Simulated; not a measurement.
# Cl6Er2, PBE +U: a self-consistent calculation at fixed positions

Program: an electronic-structure code (development build), plane waves with its own PAW datasets. The cell is a known structure type with other elements put in, at an estimated volume. It was generated, and needn't be a real material.

## Input

Lengths are in Å, energies in eV and positions fractional. Keys for the starting density, mixing and convergence are left out.

```yaml
crystal:
  lattice:
    - [3.405731, 5.876363, 0.0]
    - [3.405731, -5.876363, 0.0]
    - [2.271692, 0.0, -5.91796]
  atoms:
    - { symbol: Cl, position: [0.211, 0.211, 0.753] }
    - { symbol: Cl, position: [0.789, 0.789, 0.247] }
    - { symbol: Er, position: [0.166, 0.834, 0.0], spin: 3.0 }
    - { symbol: Er, position: [0.834, 0.166, 0.0], spin: -3.0 }
    - { symbol: Cl, position: [0.408, 0.05, 0.24] }
    - { symbol: Cl, position: [0.95, 0.592, 0.76] }
    - { symbol: Cl, position: [0.592, 0.95, 0.76] }
    - { symbol: Cl, position: [0.05, 0.408, 0.24] }
kpoints:
  mp_grid: { grid: [3, 3, 3], shift: [0.5, 0.5, 0.0] }
magnetization:
  spin_polarized: true
scf:
  occupations: { method: fermi_dirac }
hamiltonian:
  pseudopotentials: { kind: paw }
  xc: pbe
  hubbard:
    sites: [{ species: Er, l: f, u_eff: 5.91 }]
    projectors: all-electron-ortho-atomic
basis:
  ecutwfc: 420
```

## Result

- Free energy: -30667.8620 eV per cell, -3833.4828 eV per atom (its zero depends on the PAW datasets)
- Energy extrapolated to zero smearing: -30667.8620 eV per cell
- Valence electrons: 86
- k-points at the start of the run: 14 (the crystal's symmetry wasn't imposed)
- Spin: collinear
- Total spin moment of the cell: about 0.0 μB

Electrons near each atom are the smooth valence density's integral over a sphere (radii in Å: Cl 1.28, Er 1.40). The spheres may overlap, only waves up to 11 Å⁻¹ are summed, and the values aren't ionic charges. The spin moments are the program's own, from other spheres that don't overlap.

| Atom | Electrons | Spin moment, μB |
|---|---|---|
| Cl 1 | 6.27 | 0.00 |
| Cl 2 | 6.27 | 0.00 |
| Er 3 | 19.85 | 2.98 |
| Er 4 | 19.85 | -2.98 |
| Cl 5 | 6.28 | 0.00 |
| Cl 6 | 6.28 | 0.00 |
| Cl 7 | 6.28 | 0.00 |
| Cl 8 | 6.28 | 0.00 |

Long-wave Fourier components of the smooth valence density, as its integral over the cell times exp(-iG·r), in electrons:

| h k l | d, Å | Re | Im |
|---|---|---|---|
| 0 0 1 | 5.918 | 39.8 | 0.00 |
| 1 -1 0 | 5.876 | -21.7 | 0.00 |
| 0 1 0 | 5.593 | 23.0 | 0.00 |
| 1 0 0 | 5.593 | 23.0 | 0.00 |
| 0 1 1 | 4.910 | 19.5 | 0.00 |
| 1 0 1 | 4.910 | 19.5 | 0.00 |
| 1 -1 1 | 4.170 | -17.3 | 0.00 |
| 1 -1 -1 | 4.170 | -17.3 | 0.00 |
| 0 1 -1 | 3.545 | 15.0 | 0.00 |
| 1 0 -1 | 3.545 | 15.0 | 0.00 |
| 1 1 1 | 3.345 | 28.9 | 0.00 |
| 1 -2 0 | 3.335 | -30.6 | 0.00 |
| 2 -1 0 | 3.335 | -30.6 | 0.00 |
| 1 1 0 | 3.179 | 8.35 | 0.00 |

This state isn't known to be the ground state. An open f shell has many self-consistent states, and a run often ends in a higher one.
